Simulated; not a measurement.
# Cs2FeF6Na, PBE: a self-consistent calculation at fixed positions

Program: an electronic-structure code (development build), plane waves with its own PAW datasets. The cell is strained, with displaced atoms. It was generated, and needn't be a real material.

## Input

Lengths are in Å, energies in eV and positions fractional. Keys for the starting density, mixing and convergence are left out.

```yaml
crystal:
  lattice:
    - [0.015798, 4.358505, 4.368566]
    - [4.384721, -0.027859, 4.412223]
    - [4.336883, 4.354325, 0.019979]
  atoms:
    - { symbol: Cs, position: [0.256181, 0.260757, 0.242161] }
    - { symbol: Cs, position: [0.762284, 0.748067, 0.737531] }
    - { symbol: Fe, position: [0.99557, 0.002043, 0.000629] }
    - { symbol: F, position: [0.780351, 0.222551, 0.219193] }
    - { symbol: F, position: [0.224288, 0.778008, 0.226161] }
    - { symbol: F, position: [0.223682, 0.781729, 0.773831] }
    - { symbol: F, position: [0.777037, 0.227059, 0.774989] }
    - { symbol: F, position: [0.233129, 0.221656, 0.776395] }
    - { symbol: F, position: [0.778885, 0.768218, 0.220008] }
    - { symbol: Na, position: [0.498843, 0.500746, 0.500986] }
kpoints:
  mp_grid: { grid: [4, 4, 4], shift: [0.5, 0.5, 0.0] }
magnetization:
  spin_polarized: false
scf:
  occupations: { method: fermi_dirac }
  lower_state_search: "off"
hamiltonian:
  pseudopotentials: { kind: paw }
  xc: pbe
basis:
  ecutwfc: 420
```

## Result

- Free energy: -22166.5990 eV per cell, -2216.6599 eV per atom (its zero depends on the PAW datasets)
- Energy extrapolated to zero smearing: -22166.4650 eV per cell
- Valence electrons: 85
- k-points at the start of the run: 32
- Spin: not polarised

Electrons near each atom are the smooth valence density's integral over a sphere (radii in Å: Cs 1.40, Fe 1.40, F 0.96, Na 1.40). The spheres may overlap, only waves up to 11 Å⁻¹ are summed, and the values aren't ionic charges.

| Atom | Electrons |
|---|---|
| Cs 1 | 6.72 |
| Cs 2 | 6.72 |
| Fe 3 | 16.10 |
| F 4 | 6.69 |
| F 5 | 6.68 |
| F 6 | 6.68 |
| F 7 | 6.69 |
| F 8 | 6.67 |
| F 9 | 6.68 |
| Na 10 | 8.25 |

Long-wave Fourier components of the smooth valence density, as the integral over the cell of the density times exp(-iG·r), in electrons:

| h k l | d, Å | Re | Im |
|---|---|---|---|
| 0 1 0 | 5.090 | 11.9 | -0.12 |
| 1 1 1 | 5.046 | 12.2 | 0.11 |
| 1 0 0 | 5.022 | 12.5 | 0.18 |
| 0 0 1 | 5.016 | 12.3 | 0.06 |
| 1 1 0 | 4.380 | 23.4 | 0.59 |
| 1 0 1 | 4.370 | 23.5 | 0.14 |
| 0 1 1 | 4.353 | 23.7 | -0.48 |
| 1 2 1 | 3.110 | 14.5 | -1.06 |
| 0 1 -1 | 3.102 | 14.4 | -1.16 |
| 1 -1 0 | 3.095 | 14.6 | -0.56 |
| 2 1 1 | 3.085 | 14.2 | 0.42 |
| 1 1 2 | 3.073 | 14.4 | 0.57 |
| 1 0 -1 | 3.065 | 14.4 | 0.57 |
| 1 2 0 | 2.655 | 3.63 | -0.23 |

This state isn't known to be the ground state. Spin polarisation was switched off, and a magnetic state may lie much lower.
